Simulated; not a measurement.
# Pd2F4, PBE +U: a self-consistent calculation at fixed positions

Program: an electronic-structure code (development build), plane waves with its own PAW datasets. The cell is a known structure type with other elements put in, at an estimated volume. It was generated, and needn't be a real material.

## Input

Lengths are in Å, energies in eV and positions fractional. Keys for the starting density, mixing and convergence are left out.

```yaml
crystal:
  lattice:
    - [5.02030241, 0.0, 0.0]
    - [0.0, 5.02030241, 0.0]
    - [0.0, 0.0, 3.30010421]
  atoms:
    - { symbol: Pd, position: [0.0, 0.0, 0.0], spin: 2.0 }
    - { symbol: Pd, position: [0.5, 0.5, 0.5], spin: 2.0 }
    - { symbol: F, position: [0.304, 0.304, 0.0] }
    - { symbol: F, position: [0.696, 0.696, 0.0] }
    - { symbol: F, position: [0.804, 0.196, 0.5] }
    - { symbol: F, position: [0.196, 0.804, 0.5] }
kpoints:
  mp_grid: { grid: [4, 4, 5], shift: [0.0, 0.0, 0.5] }
magnetization:
  spin_polarized: true
scf:
  occupations: { method: fermi_dirac }
hamiltonian:
  pseudopotentials: { kind: paw }
  xc: pbe
  hubbard:
    projectors: all-electron-ortho-atomic
    sites: [{ species: Pd, l: d, u_eff: 1.91 }]
basis:
  ecutwfc: 420
```

## Result

- Free energy: -17173.5908 eV per cell, -2862.2651 eV per atom (its zero depends on the PAW datasets)
- Energy extrapolated to zero smearing: -17173.5906 eV per cell
- Valence electrons: 64
- k-points at the start of the run: 42 (the crystal's symmetry wasn't imposed)
- Spin: collinear
- Total spin moment of the cell: about 0.0 μB

Electrons near each atom are the smooth valence density's integral over a sphere (radii in Å: Pd 1.40, F 0.96). The spheres may overlap, only waves up to 11 Å⁻¹ are summed, and the values aren't ionic charges. The spin moments are the program's own, from other spheres that don't overlap.

| Atom | Electrons | Spin moment, μB |
|---|---|---|
| Pd 1 | 16.98 | -1.28 |
| Pd 2 | 16.98 | 1.28 |
| F 3 | 6.68 | 0.07 |
| F 4 | 6.68 | 0.07 |
| F 5 | 6.68 | -0.07 |
| F 6 | 6.68 | -0.07 |

Long-wave Fourier components of the smooth valence density, as its integral over the cell times exp(-iG·r), in electrons:

| h k l | d, Å | Re | Im |
|---|---|---|---|
| 1 1 0 | 3.550 | 28.2 | 0.00 |
| 1 -1 0 | 3.550 | 28.2 | 0.00 |
| 0 1 1 | 2.758 | 14.6 | 0.00 |
| 0 1 -1 | 2.758 | 14.6 | 0.00 |
| 1 0 1 | 2.758 | 14.6 | 0.00 |
| 1 0 -1 | 2.758 | 14.6 | 0.00 |
| 0 2 0 | 2.510 | 4.60 | 0.00 |
| 2 0 0 | 2.510 | 4.60 | 0.00 |
| 1 1 1 | 2.417 | -16.8 | 0.00 |
| 1 1 -1 | 2.417 | -16.8 | 0.00 |
| 1 -1 1 | 2.417 | 16.8 | 0.00 |
| 1 -1 -1 | 2.417 | 16.8 | 0.00 |
| 1 2 0 | 2.245 | 10.5 | 0.00 |
| 1 -2 0 | 2.245 | -10.5 | 0.00 |

This state isn't known to be the ground state.
